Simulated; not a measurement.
# RbZn4As3, r2SCAN: a self-consistent calculation at fixed positions

Program: an electronic-structure code (development build), plane waves with its own PAW datasets. The cell is disordered. It was generated, and needn't be a real material.

## Input

Lengths are in Å, energies in eV and positions fractional. Keys for the starting density, mixing and convergence are left out.

```yaml
crystal:
  lattice:
    - [6.737642, 0.895304, -0.731616]
    - [-0.327371, 4.659303, -0.634439]
    - [0.480622, 0.19446, 5.997946]
  atoms:
    - { symbol: Rb, position: [0.938245, 0.411337, 0.675723] }
    - { symbol: Zn, position: [0.233367, 0.852253, 0.949353] }
    - { symbol: Zn, position: [0.62338, 0.885795, 0.936342] }
    - { symbol: Zn, position: [0.39026, 0.107296, 0.632942] }
    - { symbol: Zn, position: [0.701728, 0.939001, 0.368791] }
    - { symbol: As, position: [0.7305, 0.407478, 0.161771] }
    - { symbol: As, position: [0.128174, 0.844548, 0.363101] }
    - { symbol: As, position: [0.463462, 0.567731, 0.47031] }
kpoints:
  mp_grid: { grid: [3, 4, 3], shift: [0.5, 0.0, 0.0] }
magnetization:
  spin_polarized: false
scf:
  occupations: { method: fermi_dirac }
  lower_state_search: "off"
hamiltonian:
  pseudopotentials: { kind: paw }
  xc: r2scan
basis:
  ecutwfc: 500
```

## Result

- Free energy: -31172.8206 eV per cell, -3896.6026 eV per atom (its zero depends on the PAW datasets)
- Energy extrapolated to zero smearing: -31172.7604 eV per cell
- Valence electrons: 102
- k-points at the start of the run: 19
- Spin: not polarised

Electrons near each atom are the smooth valence density's integral over a sphere (radii in Å: Rb 1.40, Zn 1.40, As 1.40). The spheres may overlap, only waves up to 11 Å⁻¹ are summed, and the values aren't ionic charges.

| Atom | Electrons |
|---|---|
| Rb 1 | 7.54 |
| Zn 2 | 11.02 |
| Zn 3 | 11.09 |
| Zn 4 | 11.25 |
| Zn 5 | 11.20 |
| As 6 | 13.92 |
| As 7 | 13.93 |
| As 8 | 13.99 |

Long-wave Fourier components of the smooth valence density, as its integral over the cell times exp(-iG·r), in electrons:

| h k l | d, Å | Re | Im |
|---|---|---|---|
| 1 0 0 | 6.816 | -17.1 | 3.66 |
| 0 0 1 | 5.984 | -12.4 | -10.1 |
| 0 1 0 | 4.674 | 10.9 | 17.5 |
| 1 0 -1 | 4.532 | -8.83 | 12.9 |
| 1 0 1 | 4.462 | 17.5 | 4.65 |
| 1 1 0 | 3.994 | 10.3 | -10.9 |
| 0 1 -1 | 3.889 | -3.40 | -3.34 |
| 1 -1 0 | 3.729 | -12.4 | -10.5 |
| 0 1 1 | 3.507 | 10.8 | 6.29 |
| 1 1 -1 | 3.487 | -7.55 | 12.0 |
| 2 0 0 | 3.408 | -12.1 | -12.5 |
| 1 -1 1 | 3.279 | -17.4 | -6.87 |
| 1 1 1 | 3.178 | 0.48 | -31.1 |
| 1 -1 -1 | 3.062 | -9.01 | 1.24 |

This state isn't known to be the ground state.
